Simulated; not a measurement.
# Ce2Na2Hg2O2, PBE +U: a self-consistent calculation at fixed positions

Program: an electronic-structure code (development build), plane waves with its own PAW datasets. The cell is a known structure type with other elements put in, at an estimated volume. It was generated, and needn't be a real material.

## Input

Lengths are in Å, energies in eV and positions fractional. Keys for the starting density, mixing and convergence are left out.

```yaml
crystal:
  lattice:
    - [4.173203, 0.0, 0.0]
    - [0.0, 4.173203, 0.0]
    - [0.0, 0.0, 9.133244]
  symmetry: { detect: false, time_reversal: true }
  atoms:
    - { symbol: Ce, position: [0.25, 0.25, 0.1239], spin: 1.0 }
    - { symbol: Ce, position: [0.75, 0.75, 0.8761], spin: 1.0 }
    - { symbol: Na, position: [0.25, 0.25, 0.6951] }
    - { symbol: Na, position: [0.75, 0.75, 0.3049] }
    - { symbol: Hg, position: [0.75, 0.25, 0.5] }
    - { symbol: Hg, position: [0.25, 0.75, 0.5] }
    - { symbol: O, position: [0.75, 0.25, 0.0] }
    - { symbol: O, position: [0.25, 0.75, 0.0] }
kpoints:
  mp_grid: { grid: [4, 4, 2], shift: [0.5, 0.5, 0.5] }
magnetization:
  spin_polarized: true
scf:
  occupations: { method: fermi_dirac }
  lower_state_search: "off"
hamiltonian:
  pseudopotentials: { kind: paw }
  xc: pbe
  hubbard:
    projectors: all-electron-ortho-atomic
    sites:
      - { l: f, u_eff: 2.3, site: 0 }
      - { l: f, u_eff: 2.3, site: 1 }
      - { l: p, u_eff: 0.0, site: 6 }
      - { l: p, u_eff: 0.0, site: 7 }
    v: [{ species: [Ce, O], l: [f, p], v: 1.14, r_cut: 2.848 }]
basis:
  ecutwfc: 420
```

## Result

- Free energy: -44889.8594 eV per cell, -5611.2324 eV per atom (its zero depends on the PAW datasets)
- Energy extrapolated to zero smearing: -44889.7885 eV per cell
- Valence electrons: 94
- k-points at the start of the run: 16
- Spin: collinear
- Total spin moment of the cell: about 2.3 μB

Electrons near each atom are the smooth valence density's integral over a sphere (radii in Å: Ce 1.40, Na 1.40, Hg 1.40, O 0.95). The spheres may overlap, only waves up to 11 Å⁻¹ are summed, and the values aren't ionic charges. The spin moments are the program's own, from other spheres that don't overlap.

| Atom | Electrons | Spin moment, μB |
|---|---|---|
| Ce 1 | 9.42 | 0.94 |
| Ce 2 | 9.42 | 0.94 |
| Na 3 | 8.61 | 0.01 |
| Na 4 | 8.61 | 0.01 |
| Hg 5 | 18.70 | 0.00 |
| Hg 6 | 18.70 | 0.00 |
| O 7 | 5.68 | -0.02 |
| O 8 | 5.68 | -0.02 |

Long-wave Fourier components of the smooth valence density, as its integral over the cell times exp(-iG·r), in electrons:

| h k l | d, Å | Re | Im |
|---|---|---|---|
| 0 0 1 | 9.133 | -16.9 | 0.00 |
| 0 0 2 | 4.567 | 31.4 | 0.00 |
| 0 1 1 | 3.796 | 4.65 | 0.00 |
| 0 1 -1 | 3.796 | -4.65 | 0.00 |
| 1 0 1 | 3.796 | 4.65 | 0.00 |
| 1 0 -1 | 3.796 | -4.65 | 0.00 |
| 0 1 2 | 3.081 | -18.3 | 0.00 |
| 0 1 -2 | 3.081 | 18.3 | 0.00 |
| 1 0 2 | 3.081 | -18.3 | 0.00 |
| 1 0 -2 | 3.081 | 18.3 | 0.00 |
| 0 0 3 | 3.044 | -10.8 | 0.00 |
| 1 1 0 | 2.951 | 11.5 | 0.00 |
| 1 -1 0 | 2.951 | -11.5 | 0.00 |
| 1 1 1 | 2.808 | -16.4 | 0.00 |

This state isn't known to be the ground state. An open f shell has many self-consistent states, and a run often ends in a higher one.
